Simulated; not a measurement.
# Cu2S2Nb2, PBE with spin-orbit coupling: a self-consistent calculation at fixed positions

Program: an electronic-structure code (development build), plane waves with its own PAW datasets. The cell is a known structure type with other elements put in, at an estimated volume. It was generated, and needn't be a real material.

## Input

Lengths are in Å, energies in eV and positions fractional. Keys for the starting density, mixing and convergence are left out.

```yaml
crystal:
  lattice:
    - [3.62825404, 0.0, 0.0]
    - [0.0, 3.62825404, 0.0]
    - [0.0, 0.0, 6.59906095]
  atoms:
    - { symbol: Cu, position: [0.75, 0.25, 0.0], spin: 1, spin_axis: [0.0, 0.0, 1.0] }
    - { symbol: Cu, position: [0.25, 0.75, 0.0], spin: 1, spin_axis: [0.0, 0.0, 1.0] }
    - { symbol: S, position: [0.25, 0.25, 0.6449] }
    - { symbol: S, position: [0.75, 0.75, 0.3551] }
    - { symbol: Nb, position: [0.25, 0.25, 0.22864], spin: 1, spin_axis: [0.0, 0.0, 1.0] }
    - { symbol: Nb, position: [0.75, 0.75, 0.77136], spin: 1, spin_axis: [0.0, 0.0, 1.0] }
kpoints:
  mp_grid: { grid: [5, 5, 3], shift: [0.5, 0.5, 0.5] }
magnetization:
  noncollinear: true
  spin_orbit: true
scf:
  occupations: { method: fermi_dirac }
hamiltonian:
  pseudopotentials: { kind: paw_fr }
  xc: pbe
total_charge: -1
basis:
  ecutwfc: 420
```

## Result

- Free energy: -24144.2311 eV per cell, -4024.0385 eV per atom (its zero depends on the PAW datasets)
- Energy extrapolated to zero smearing: -24144.1724 eV per cell
- Valence electrons: 77
- k-points at the start of the run: 12
- Spin: spinor wavefunctions, with every site's spin moment under 0.01 μB

Electrons near each atom are the smooth valence density's integral over a sphere (radii in Å: Cu 1.40, S 1.32, Nb 1.40). The spheres may overlap, only waves up to 11 Å⁻¹ are summed, and the values aren't ionic charges.

| Atom | Electrons |
|---|---|
| Cu 1 | 19.64 |
| Cu 2 | 19.64 |
| S 3 | 5.51 |
| S 4 | 5.51 |
| Nb 5 | 11.81 |
| Nb 6 | 11.81 |

Long-wave Fourier components of the smooth valence density, as its integral over the cell times exp(-iG·r), in electrons:

| h k l | d, Å | Re | Im |
|---|---|---|---|
| 0 0 1 | 6.599 | 32.5 | 0.00 |
| 0 0 2 | 3.300 | 14.5 | 0.00 |
| 0 1 1 | 3.179 | -9.83 | 0.00 |
| 0 1 -1 | 3.179 | 9.83 | 0.00 |
| 1 0 1 | 3.179 | -9.83 | 0.00 |
| 1 0 -1 | 3.179 | 9.83 | 0.00 |
| 1 1 0 | 2.566 | 11.8 | 0.00 |
| 1 -1 0 | 2.566 | -11.8 | 0.00 |
| 0 1 2 | 2.441 | -6.10 | 0.00 |
| 0 1 -2 | 2.441 | 6.10 | 0.00 |
| 1 0 2 | 2.441 | -6.10 | 0.00 |
| 1 0 -2 | 2.441 | 6.10 | 0.00 |
| 1 1 1 | 2.391 | 26.3 | 0.00 |
| 1 1 -1 | 2.391 | 26.3 | 0.00 |

This state isn't known to be the ground state.
